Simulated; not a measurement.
# SnMn3N, r2SCAN: a self-consistent calculation at fixed positions

Program: an electronic-structure code (development build), plane waves with its own PAW datasets. The cell is strained, with displaced atoms. It was generated, and needn't be a real material.

## Input

Lengths are in Å, energies in eV and positions fractional. Keys for the starting density, mixing and convergence are left out.

```yaml
crystal:
  lattice:
    - [3.983578, -0.067806, -0.024824]
    - [-0.067806, 3.834774, 0.028232]
    - [-0.024824, 0.028232, 3.962442]
  atoms:
    - { symbol: Sn, position: [0.97703, 0.037257, 0.016343] }
    - { symbol: Mn, position: [0.984018, 0.555036, 0.515829] }
    - { symbol: Mn, position: [0.573385, 0.967912, 0.48485] }
    - { symbol: Mn, position: [0.484412, 0.456037, 0.995351] }
    - { symbol: "N", position: [0.478579, 0.519435, 0.488991] }
kpoints:
  mp_grid: { grid: [5, 5, 5], shift: [0.0, 0.0, 0.5] }
magnetization:
  spin_polarized: false
scf:
  occupations: { method: fermi_dirac }
  lower_state_search: "off"
hamiltonian:
  pseudopotentials: { kind: paw }
  xc: r2scan
basis:
  ecutwfc: 500
```

## Result

- Free energy: -18133.5490 eV per cell, -3626.7098 eV per atom (its zero depends on the PAW datasets)
- Energy extrapolated to zero smearing: -18133.4407 eV per cell
- Valence electrons: 64
- k-points at the start of the run: 63
- Spin: not polarised

Electrons near each atom are the smooth valence density's integral over a sphere (radii in Å: Sn 1.40, Mn 1.40, N 1.02). The spheres may overlap, only waves up to 11 Å⁻¹ are summed, and the values aren't ionic charges.

| Atom | Electrons |
|---|---|
| Sn 1 | 12.62 |
| Mn 2 | 15.08 |
| Mn 3 | 15.47 |
| Mn 4 | 15.03 |
| N 5 | 5.18 |

Long-wave Fourier components of the smooth valence density, as its integral over the cell times exp(-iG·r), in electrons:

| h k l | d, Å | Re | Im |
|---|---|---|---|
| 1 0 0 | 3.982 | -4.74 | 6.34 |
| 0 0 1 | 3.962 | -5.84 | -0.90 |
| 0 1 0 | 3.833 | -5.20 | 1.37 |
| 1 0 -1 | 2.826 | -0.75 | -5.96 |
| 1 -1 0 | 2.810 | 3.13 | 3.74 |
| 1 0 1 | 2.792 | 0.11 | -3.92 |
| 0 1 1 | 2.774 | 0.25 | -13.0 |
| 0 1 -1 | 2.735 | 0.65 | -7.50 |
| 1 1 0 | 2.715 | 0.59 | 7.89 |
| 1 -1 -1 | 2.313 | 24.9 | -0.86 |
| 1 -1 1 | 2.272 | 26.9 | -2.12 |
| 1 1 1 | 2.241 | 27.2 | -2.26 |
| 1 1 -1 | 2.238 | 27.4 | -1.06 |
| 2 0 0 | 1.991 | 26.0 | -0.91 |

This state isn't known to be the ground state.
